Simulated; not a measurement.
# TbRu3Si2, a composed functional: a self-consistent calculation at fixed positions

Program: an electronic-structure code (development build), plane waves with its own PAW datasets. The cell is a known structure type with other elements put in, then strained and with its atoms displaced. It was generated, and needn't be a real material.

## Input

Lengths are in Å, energies in eV and positions fractional. Keys for the starting density, mixing and convergence are left out.

```yaml
crystal:
  lattice:
    - [5.959632, 0.012568, 0.055855]
    - [-2.968932, 4.953933, 0.084768]
    - [0.030596, 0.071281, 3.180234]
  atoms:
    - { symbol: Tb, position: [0.990503, 0.008616, 0.006148] }
    - { symbol: Ru, position: [0.50893, 0.003031, 0.505578] }
    - { symbol: Ru, position: [0.492283, 0.488044, 0.511447] }
    - { symbol: Ru, position: [0.002137, 0.504763, 0.536464] }
    - { symbol: Si, position: [0.344891, 0.675161, 0.024765] }
    - { symbol: Si, position: [0.680398, 0.337501, 0.009703] }
kpoints:
  mp_grid: { grid: [4, 4, 6], shift: [0.5, 0.5, 0.5] }
magnetization:
  spin_polarized: false
scf:
  occupations: { method: fermi_dirac }
  lower_state_search: standard
hamiltonian:
  pseudopotentials: { kind: paw }
  xc: { exchange: r2scan, correlation: pbe }
basis:
  ecutwfc: 500
```

## Result

- Free energy: -28901.7497 eV per cell, -4816.9583 eV per atom (its zero depends on the PAW datasets)
- Energy extrapolated to zero smearing: -28901.6943 eV per cell
- Valence electrons: 75
- k-points at the start of the run: 48
- Spin: not polarised

Electrons near each atom are the smooth valence density's integral over a sphere (radii in Å: Tb 1.40, Ru 1.40, Si 1.40). The spheres may overlap, only waves up to 11 Å⁻¹ are summed, and the values aren't ionic charges.

| Atom | Electrons |
|---|---|
| Tb 1 | 16.72 |
| Ru 2 | 15.68 |
| Ru 3 | 15.54 |
| Ru 4 | 15.59 |
| Si 5 | 4.50 |
| Si 6 | 4.61 |

Long-wave Fourier components of the smooth valence density, as its integral over the cell times exp(-iG·r), in electrons:

| h k l | d, Å | Re | Im |
|---|---|---|---|
| 1 0 0 | 5.115 | -0.41 | 1.07 |
| 1 -1 0 | 5.099 | -0.63 | 1.80 |
| 0 1 0 | 4.956 | -0.32 | -1.59 |
| 0 0 1 | 3.177 | -15.8 | 2.68 |
| 2 -1 0 | 2.979 | 3.55 | 0.57 |
| 1 1 0 | 2.894 | 3.54 | 2.06 |
| 1 -2 0 | 2.885 | 3.46 | 3.43 |
| 1 0 1 | 2.748 | 19.0 | 1.55 |
| 0 1 1 | 2.731 | 18.5 | -2.67 |
| 1 -1 -1 | 2.705 | 18.1 | 3.27 |
| 1 -1 1 | 2.688 | 18.3 | -0.73 |
| 1 0 -1 | 2.653 | 18.4 | -0.03 |
| 0 1 -1 | 2.622 | 17.7 | 2.58 |
| 2 0 0 | 2.558 | 33.8 | 0.97 |

This state isn't known to be the ground state.
